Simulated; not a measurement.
# Fe2Br8Cr6, a composed functional: a self-consistent calculation at fixed positions

Program: an electronic-structure code (development build), plane waves with its own PAW datasets. The cell is a known structure type with other elements put in, at an estimated volume. It was generated, and needn't be a real material.

## Input

Lengths are in Å, energies in eV and positions fractional. Keys for the starting density, mixing and convergence are left out.

```yaml
crystal:
  lattice:
    - [7.030789, 0.0, 0.0]
    - [-0.162286, 6.989979, 0.0]
    - [-0.898972, -0.74631, 6.909994]
  atoms:
    - { symbol: Fe, position: [0.0951, 0.9997, 0.8431] }
    - { symbol: Fe, position: [0.9049, 0.0003, 0.1569] }
    - { symbol: Br, position: [0.1191, 0.733, 0.3634] }
    - { symbol: Br, position: [0.8809, 0.267, 0.6366] }
    - { symbol: Br, position: [0.2137, 0.2058, 0.1877] }
    - { symbol: Br, position: [0.7863, 0.7942, 0.8123] }
    - { symbol: Br, position: [0.3885, 0.143, 0.7227] }
    - { symbol: Br, position: [0.6115, 0.857, 0.2773] }
    - { symbol: Br, position: [0.728, 0.3609, 0.1381] }
    - { symbol: Br, position: [0.272, 0.6391, 0.8619] }
    - { symbol: Cr, position: [0.2241, 0.4155, 0.5373] }
    - { symbol: Cr, position: [0.7759, 0.5845, 0.4627] }
    - { symbol: Cr, position: [0.4019, 0.5429, 0.22] }
    - { symbol: Cr, position: [0.5981, 0.4571, 0.78] }
    - { symbol: Cr, position: [0.5491, 0.2225, 0.4087] }
    - { symbol: Cr, position: [0.4509, 0.7775, 0.5913] }
kpoints:
  mp_grid: { grid: [3, 3, 3], shift: [0.0, 0.5, 0.5] }
magnetization:
  spin_polarized: false
scf:
  occupations: { method: fermi_dirac }
  lower_state_search: "off"
hamiltonian:
  pseudopotentials: { kind: paw }
  xc: { exchange: r2scan, correlation: pbe }
basis:
  ecutwfc: 500
```

## Result

- Free energy: -51591.4181 eV per cell, -3224.4636 eV per atom (its zero depends on the PAW datasets)
- Energy extrapolated to zero smearing: -51590.9639 eV per cell
- Valence electrons: 172
- k-points at the start of the run: 14
- Spin: not polarised

Electrons near each atom are the smooth valence density's integral over a sphere (radii in Å: Fe 1.40, Br 1.40, Cr 1.40). The spheres may overlap, only waves up to 11 Å⁻¹ are summed, and the values aren't ionic charges.

| Atom | Electrons |
|---|---|
| Fe 1 | 15.23 |
| Fe 2 | 15.23 |
| Br 3 | 6.18 |
| Br 4 | 6.18 |
| Br 5 | 6.21 |
| Br 6 | 6.21 |
| Br 7 | 6.25 |
| Br 8 | 6.25 |
| Br 9 | 6.19 |
| Br 10 | 6.19 |
| Cr 11 | 13.05 |
| Cr 12 | 13.05 |
| Cr 13 | 13.07 |
| Cr 14 | 13.07 |
| Cr 15 | 13.09 |
| Cr 16 | 13.09 |

Long-wave Fourier components of the smooth valence density, as its integral over the cell times exp(-iG·r), in electrons:

| h k l | d, Å | Re | Im |
|---|---|---|---|
| 1 0 0 | 6.968 | -15.9 | 0.00 |
| 0 1 0 | 6.950 | -11.0 | 0.00 |
| 0 0 1 | 6.910 | -22.8 | 0.00 |
| 1 0 -1 | 5.265 | 12.6 | 0.00 |
| 0 1 -1 | 5.186 | 27.9 | 0.00 |
| 1 -1 0 | 5.014 | 31.9 | 0.00 |
| 1 1 0 | 4.832 | 29.4 | 0.00 |
| 0 1 1 | 4.656 | 20.8 | 0.00 |
| 1 0 1 | 4.613 | 29.2 | 0.00 |
| 1 1 -1 | 4.310 | 3.18 | 0.00 |
| 1 -1 -1 | 4.092 | 6.30 | 0.00 |
| 1 -1 1 | 4.026 | 31.4 | 0.00 |
| 1 1 1 | 3.683 | 48.5 | 0.00 |
| 2 0 0 | 3.484 | 1.85 | 0.00 |

This state isn't known to be the ground state.
